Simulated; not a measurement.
# Pt4Er4Ge8, PBE: a self-consistent calculation at fixed positions

Program: an electronic-structure code (development build), plane waves with its own PAW datasets. The cell matches entry 1526084 of the Crystallography Open Database, at 0.985 times its volume per atom.

## Input

Lengths are in Å, energies in eV and positions fractional. Keys for the starting density, mixing and convergence are left out.

```yaml
crystal:
  lattice:
    - [0.0, 0.0, 8.619347]
    - [4.251959, 0.0, 0.0]
    - [2.12598, 8.060114, -4.309674]
  atoms:
    - { symbol: Pt, position: [0.4006, 0.3534, 0.2932] }
    - { symbol: Pt, position: [0.1074, 0.6466, 0.7068] }
    - { symbol: Pt, position: [0.5994, 0.6466, 0.7068] }
    - { symbol: Pt, position: [0.8926, 0.3534, 0.2932] }
    - { symbol: Er, position: [0.6866, 0.8134, 0.3732] }
    - { symbol: Er, position: [0.3134, 0.1866, 0.6268] }
    - { symbol: Ge, position: [0.5848, 0.4152, 0.1696] }
    - { symbol: Ge, position: [0.4152, 0.5848, 0.8304] }
    - { symbol: Ge, position: [0.0753, 0.4247, 0.1506] }
    - { symbol: Ge, position: [0.9247, 0.5753, 0.8494] }
    - { symbol: Er, position: [0.2595, 0.0, 0.0] }
    - { symbol: Er, position: [0.7405, 0.0, 0.0] }
    - { symbol: Ge, position: [0.6324, 0.2091, 0.5818] }
    - { symbol: Ge, position: [0.0506, 0.7909, 0.4182] }
    - { symbol: Ge, position: [0.3676, 0.7909, 0.4182] }
    - { symbol: Ge, position: [0.9494, 0.2091, 0.5818] }
kpoints:
  mp_grid: { grid: [3, 5, 3], shift: [0.0, 0.0, 0.5] }
magnetization:
  spin_polarized: false
scf:
  occupations: { method: fermi_dirac }
  lower_state_search: "off"
hamiltonian:
  pseudopotentials: { kind: paw }
  xc: pbe
basis:
  ecutwfc: 420
```

## Result

- Free energy: -132806.9971 eV per cell, -8300.4373 eV per atom (its zero depends on the PAW datasets)
- Energy extrapolated to zero smearing: -132805.8929 eV per cell
- Valence electrons: 272
- k-points at the start of the run: 16
- Spin: not polarised

Electrons near each atom are the smooth valence density's integral over a sphere (radii in Å: Pt 1.40, Er 1.40, Ge 1.40). The spheres may overlap, only waves up to 11 Å⁻¹ are summed, and the values aren't ionic charges.

| Atom | Electrons |
|---|---|
| Pt 1 | 17.42 |
| Pt 2 | 17.42 |
| Pt 3 | 17.42 |
| Pt 4 | 17.42 |
| Er 5 | 20.23 |
| Er 6 | 20.23 |
| Ge 7 | 13.52 |
| Ge 8 | 13.52 |
| Ge 9 | 13.08 |
| Ge 10 | 13.08 |
| Er 11 | 19.94 |
| Er 12 | 19.94 |
| Ge 13 | 13.25 |
| Ge 14 | 13.25 |
| Ge 15 | 13.25 |
| Ge 16 | 13.25 |

Long-wave Fourier components of the smooth valence density, as its integral over the cell times exp(-iG·r), in electrons:

| h k l | d, Å | Re | Im |
|---|---|---|---|
| 0 0 1 | 8.060 | -23.3 | 0.00 |
| 1 0 -1 | 7.601 | -11.3 | 0.00 |
| 1 0 0 | 7.601 | -11.3 | 0.00 |
| 1 0 1 | 4.560 | 19.1 | 0.00 |
| 1 0 -2 | 4.560 | 19.1 | 0.00 |
| 2 0 -1 | 4.310 | -28.2 | 0.00 |
| 0 1 0 | 4.111 | -13.2 | 0.00 |
| 0 1 1 | 4.111 | -13.2 | 0.00 |
| 0 0 2 | 4.030 | -8.87 | 0.00 |
| 1 1 0 | 3.813 | -10.2 | 0.00 |
| 1 -1 -1 | 3.813 | -10.2 | 0.00 |
| 2 0 -2 | 3.800 | -3.48 | 0.00 |
| 2 0 0 | 3.800 | -3.48 | 0.00 |
| 1 -1 0 | 3.447 | -1.96 | 0.00 |

This state isn't known to be the ground state.
